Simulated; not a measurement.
# ZrAg3, r2SCAN: a self-consistent calculation at fixed positions

Program: an electronic-structure code (development build), plane waves with its own PAW datasets. The cell is a known structure type with other elements put in, at an estimated volume. It was generated, and needn't be a real material.

## Input

Lengths are in Å, energies in eV and positions fractional. Keys for the starting density, mixing and convergence are left out.

```yaml
crystal:
  lattice:
    - [0.0, 4.189646, 0.0]
    - [4.189646, 0.0, 0.0]
    - [2.094823, 2.094823, -4.657453]
  atoms:
    - { symbol: Zr, position: [0.5, 0.5, 0.0] }
    - { symbol: Ag, position: [0.0, 0.0, 0.0] }
    - { symbol: Ag, position: [0.75, 0.25, 0.5] }
    - { symbol: Ag, position: [0.25, 0.75, 0.5] }
kpoints:
  mp_grid: { grid: [5, 5, 4], shift: [0.0, 0.0, 0.0] }
magnetization:
  spin_polarized: false
scf:
  occupations: { method: fermi_dirac }
  lower_state_search: "off"
hamiltonian:
  pseudopotentials: { kind: paw }
  xc: r2scan
basis:
  ecutwfc: 500
```

## Result

- Free energy: -27006.2565 eV per cell, -6751.5641 eV per atom (its zero depends on the PAW datasets)
- Energy extrapolated to zero smearing: -27006.2050 eV per cell
- Valence electrons: 69
- k-points at the start of the run: 33
- Spin: not polarised

Electrons near each atom are the smooth valence density's integral over a sphere (radii in Å: Zr 1.40, Ag 1.40). The spheres may overlap, only waves up to 11 Å⁻¹ are summed, and the values aren't ionic charges.

| Atom | Electrons |
|---|---|
| Zr 1 | 9.73 |
| Ag 2 | 18.09 |
| Ag 3 | 18.06 |
| Ag 4 | 18.06 |

Long-wave Fourier components of the smooth valence density, as its integral over the cell times exp(-iG·r), in electrons:

| h k l | d, Å | Re | Im |
|---|---|---|---|
| 0 0 1 | 4.657 | -7.27 | 0.00 |
| 0 1 0 | 3.821 | 7.27 | 0.00 |
| 0 1 1 | 3.821 | 7.27 | 0.00 |
| 1 0 0 | 3.821 | 7.27 | 0.00 |
| 1 0 1 | 3.821 | 7.27 | 0.00 |
| 1 1 1 | 2.962 | -6.94 | 0.00 |
| 1 -1 0 | 2.962 | -6.94 | 0.00 |
| 1 1 0 | 2.500 | 36.9 | 0.00 |
| 1 1 2 | 2.500 | 36.9 | 0.00 |
| 1 -1 1 | 2.500 | 36.9 | 0.00 |
| 1 -1 -1 | 2.500 | 36.9 | 0.00 |
| 0 1 2 | 2.495 | 6.12 | 0.00 |
| 0 1 -1 | 2.495 | 6.12 | 0.00 |
| 1 0 2 | 2.495 | 6.12 | 0.00 |

This state isn't known to be the ground state.
